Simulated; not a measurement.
# O2Eu2Cl2, PBE: a self-consistent calculation at fixed positions

Program: an electronic-structure code (development build), plane waves with its own PAW datasets. The cell is strained, with displaced atoms. It was generated, and needn't be a real material.

## Input

Lengths are in Å, energies in eV and positions fractional. Keys for the starting density, mixing and convergence are left out.

```yaml
crystal:
  lattice:
    - [3.908338, 0.001726, 0.004616]
    - [0.001726, 3.894407, 0.000424]
    - [0.007795, 0.000716, 6.577487]
  atoms:
    - { symbol: O, position: [0.997175, 0.014481, 0.003217] }
    - { symbol: O, position: [0.510537, 0.466871, 0.003625] }
    - { symbol: Eu, position: [0.004143, 0.508912, 0.176913], spin: 7, spin_axis: [-0.1171, 0.80552, -0.58089] }
    - { symbol: Eu, position: [0.483113, 0.984181, 0.828465], spin: 7, spin_axis: [-0.22195, -0.29335, -0.92988] }
    - { symbol: Cl, position: [0.001983, 0.49308, 0.627459] }
    - { symbol: Cl, position: [0.489157, 0.012579, 0.366647] }
kpoints:
  mp_grid: { grid: [5, 5, 3], shift: [0.0, 0.0, 0.5] }
magnetization:
  noncollinear: true
  spin_orbit: false
scf:
  occupations: { method: fermi_dirac }
hamiltonian:
  pseudopotentials: { kind: paw }
  xc: pbe
basis:
  ecutwfc: 420
```

## Result

- Free energy: -20837.1690 eV per cell, -3472.8615 eV per atom (its zero depends on the PAW datasets)
- Energy extrapolated to zero smearing: -20837.0206 eV per cell
- Valence electrons: 60
- k-points at the start of the run: 38
- Spin: spinor wavefunctions
- Total spin moment of the cell: about (-2.5, 3.9, -11.1) μB

Electrons near each atom are the smooth valence density's integral over a sphere (radii in Å: O 0.95, Eu 1.40, Cl 1.28). The spheres may overlap, only waves up to 11 Å⁻¹ are summed, and the values aren't ionic charges. The spin moments are the program's own, under a smooth weight round each atom that overlaps its neighbours', so an atom can show some of a neighbour's spin and they needn't add up to the total.

| Atom | Electrons | Spin moment (x, y, z), μB |
|---|---|---|
| O 1 | 5.73 | -0.01, 0.02, -0.06 |
| O 2 | 5.73 | -0.01, 0.02, -0.05 |
| Eu 3 | 14.87 | -1.21, 1.93, -5.41 |
| Eu 4 | 14.86 | -1.22, 1.93, -5.42 |
| Cl 5 | 6.28 | 0.01, -0.01, 0.02 |
| Cl 6 | 6.28 | 0.01, -0.01, 0.02 |

Long-wave Fourier components of the smooth valence density, as the integral over the cell of the density times exp(-iG·r), in electrons:

| h k l | d, Å | Re | Im |
|---|---|---|---|
| 0 0 1 | 6.577 | 16.6 | -0.63 |
| 1 0 0 | 3.908 | 0.08 | -1.50 |
| 0 1 0 | 3.894 | 0.04 | -0.29 |
| 1 0 1 | 3.363 | 0.17 | -12.7 |
| 1 0 -1 | 3.356 | -0.97 | 12.7 |
| 0 1 1 | 3.351 | -0.04 | 12.4 |
| 0 1 -1 | 3.351 | 1.04 | -13.0 |
| 0 0 2 | 3.289 | -2.97 | -0.02 |
| 1 1 0 | 2.760 | -15.3 | -0.85 |
| 1 -1 0 | 2.757 | -15.5 | -1.30 |
| 1 1 1 | 2.547 | 6.44 | -0.03 |
| 1 -1 1 | 2.544 | 3.45 | -0.63 |
| 1 1 -1 | 2.543 | 2.10 | -0.33 |
| 1 -1 -1 | 2.542 | 4.63 | -0.64 |

This state isn't known to be the ground state.
